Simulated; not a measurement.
# H4Pd4, PBE: a self-consistent calculation at fixed positions

Program: an electronic-structure code (development build), plane waves with its own PAW datasets. The cell is a slab in vacuum. It was generated, and needn't be a real material.

## Input

Lengths are in Å, energies in eV and positions fractional. Keys for the starting density, mixing and convergence are left out.

```yaml
crystal:
  lattice:
    - [2.901797, 0.0, 0.0]
    - [1.453613, -2.563098, 0.0]
    - [0.0, 0.0, 20.361065]
  atoms:
    - { symbol: H, position: [0.08463, 0.07124, 0.026098] }
    - { symbol: H, position: [0.45739, 0.34564, 0.145601] }
    - { symbol: H, position: [0.740372, 0.734179, 0.258881] }
    - { symbol: H, position: [0.010446, 0.093243, 0.378124] }
    - { symbol: Pd, position: [0.726021, 0.752332, 0.087035] }
    - { symbol: Pd, position: [0.061204, 0.048622, 0.206349] }
    - { symbol: Pd, position: [0.416511, 0.448629, 0.327181] }
    - { symbol: Pd, position: [0.690055, 0.809565, 0.432176] }
kpoints:
  mp_grid: { grid: [7, 7, 1], shift: [0.5, 0.5, 0.0] }
magnetization:
  spin_polarized: false
scf:
  occupations: { method: fermi_dirac }
  lower_state_search: "off"
hamiltonian:
  pseudopotentials: { kind: paw }
  xc: pbe
basis:
  ecutwfc: 420
```

## Result

- Free energy: -27954.0079 eV per cell, -3494.2510 eV per atom (its zero depends on the PAW datasets)
- Energy extrapolated to zero smearing: -27953.9613 eV per cell
- Valence electrons: 76
- k-points at the start of the run: 25
- Spin: not polarised

Electrons near each atom are the smooth valence density's integral over a sphere (radii in Å: H 0.66, Pd 1.40). The spheres may overlap, only waves up to 11 Å⁻¹ are summed, and the values aren't ionic charges.

| Atom | Electrons |
|---|---|
| H 1 | 0.53 |
| H 2 | 0.60 |
| H 3 | 0.59 |
| H 4 | 0.64 |
| Pd 5 | 17.21 |
| Pd 6 | 17.35 |
| Pd 7 | 17.42 |
| Pd 8 | 17.27 |

Long-wave Fourier components of the smooth valence density, as the integral over the cell of the density times exp(-iG·r), in electrons:

| h k l | d, Å | Re | Im |
|---|---|---|---|
| 0 0 1 | 20.361 | -3.67 | -52.1 |
| 0 0 2 | 10.181 | -5.44 | 2.75 |
| 0 0 3 | 6.787 | -0.86 | -19.6 |
| 0 0 4 | 5.090 | -9.52 | 1.82 |
| 0 0 5 | 4.072 | -0.04 | -9.70 |
| 0 0 6 | 3.393 | -9.78 | -1.54 |
| 0 0 7 | 2.909 | -10.3 | -9.01 |
| 0 1 0 | 2.563 | 4.46 | 12.8 |
| 0 0 8 | 2.545 | -24.9 | 20.4 |
| 0 1 1 | 2.543 | 7.07 | -2.08 |
| 0 1 -1 | 2.543 | 0.48 | 2.91 |
| 1 1 0 | 2.526 | -5.15 | -0.55 |
| 1 0 0 | 2.524 | -4.13 | 10.4 |
| 1 1 1 | 2.507 | -0.42 | -10.1 |

This state isn't known to be the ground state.
